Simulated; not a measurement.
# Sb2Co6GdY5, PBE: a self-consistent calculation at fixed positions

Program: an electronic-structure code (development build), plane waves with its own PAW datasets. The cell is a crystal's, with a point defect. It was generated, and needn't be a real material.

## Input

Lengths are in Å, energies in eV and positions fractional. Keys for the starting density, mixing and convergence are left out.

```yaml
crystal:
  lattice:
    - [4.281287, 0.058275, 0.013465]
    - [2.06876, -5.220151, -0.026175]
    - [-0.042749, -0.084694, -13.430018]
  atoms:
    - { symbol: Sb, position: [0.00389, 0.011036, 0.991622] }
    - { symbol: Sb, position: [0.008626, 0.964283, 0.494784] }
    - { symbol: Co, position: [0.641073, 0.630656, 0.7393] }
    - { symbol: Co, position: [0.304333, 0.398982, 0.262158] }
    - { symbol: Gd, position: [0.032645, 0.970838, 0.737188] }
    - { symbol: "Y", position: [0.99282, 0.002362, 0.242238] }
    - { symbol: Co, position: [0.591717, 0.855838, 0.916539] }
    - { symbol: Co, position: [0.451986, 0.130889, 0.399157] }
    - { symbol: Co, position: [0.477249, 0.143755, 0.089484] }
    - { symbol: Co, position: [0.580418, 0.823793, 0.589237] }
    - { symbol: "Y", position: [0.28318, 0.401386, 0.898848] }
    - { symbol: "Y", position: [0.703337, 0.619868, 0.420155] }
    - { symbol: "Y", position: [0.71516, 0.563804, 0.098157] }
    - { symbol: "Y", position: [0.252274, 0.467284, 0.603117] }
kpoints:
  mp_grid: { grid: [5, 4, 2], shift: [0.5, 0.5, 0.0] }
magnetization:
  spin_polarized: false
scf:
  occupations: { method: fermi_dirac }
  lower_state_search: "off"
hamiltonian:
  pseudopotentials: { kind: paw }
  xc: pbe
basis:
  ecutwfc: 420
```

## Result

- Free energy: -72297.3583 eV per cell, -5164.0970 eV per atom (its zero depends on the PAW datasets)
- Energy extrapolated to zero smearing: -72296.6878 eV per cell
- Valence electrons: 205
- k-points at the start of the run: 20
- Spin: not polarised

Electrons near each atom are the smooth valence density's integral over a sphere (radii in Å: Sb 1.40, Co 1.39, Gd 1.40, Y 1.40). The spheres may overlap, only waves up to 11 Å⁻¹ are summed, and the values aren't ionic charges.

| Atom | Electrons |
|---|---|
| Sb 1 | 13.37 |
| Sb 2 | 13.40 |
| Co 3 | 16.63 |
| Co 4 | 16.44 |
| Gd 5 | 15.90 |
| Y 6 | 8.82 |
| Co 7 | 16.71 |
| Co 8 | 16.68 |
| Co 9 | 16.67 |
| Co 10 | 16.97 |
| Y 11 | 8.83 |
| Y 12 | 9.03 |
| Y 13 | 8.85 |
| Y 14 | 8.94 |

Long-wave Fourier components of the smooth valence density, as its integral over the cell times exp(-iG·r), in electrons:

| h k l | d, Å | Re | Im |
|---|---|---|---|
| 0 0 1 | 13.429 | -2.88 | 7.05 |
| 0 0 2 | 6.715 | 9.78 | -1.57 |
| 0 1 0 | 5.247 | 31.8 | 11.6 |
| 0 1 1 | 4.908 | -37.2 | -7.05 |
| 0 1 -1 | 4.867 | 43.7 | -14.6 |
| 0 0 3 | 4.476 | 10.8 | -5.08 |
| 0 1 2 | 4.160 | 34.3 | 7.54 |
| 0 1 -2 | 4.110 | 22.9 | -2.30 |
| 1 0 0 | 4.001 | -29.9 | 2.66 |
| 1 1 0 | 3.926 | -21.1 | 4.61 |
| 1 0 -1 | 3.846 | 16.4 | -2.34 |
| 1 0 1 | 3.824 | -18.4 | 8.58 |
| 1 1 -1 | 3.769 | -29.6 | -5.69 |
| 1 1 1 | 3.767 | 29.2 | 10.0 |

This state isn't known to be the ground state.
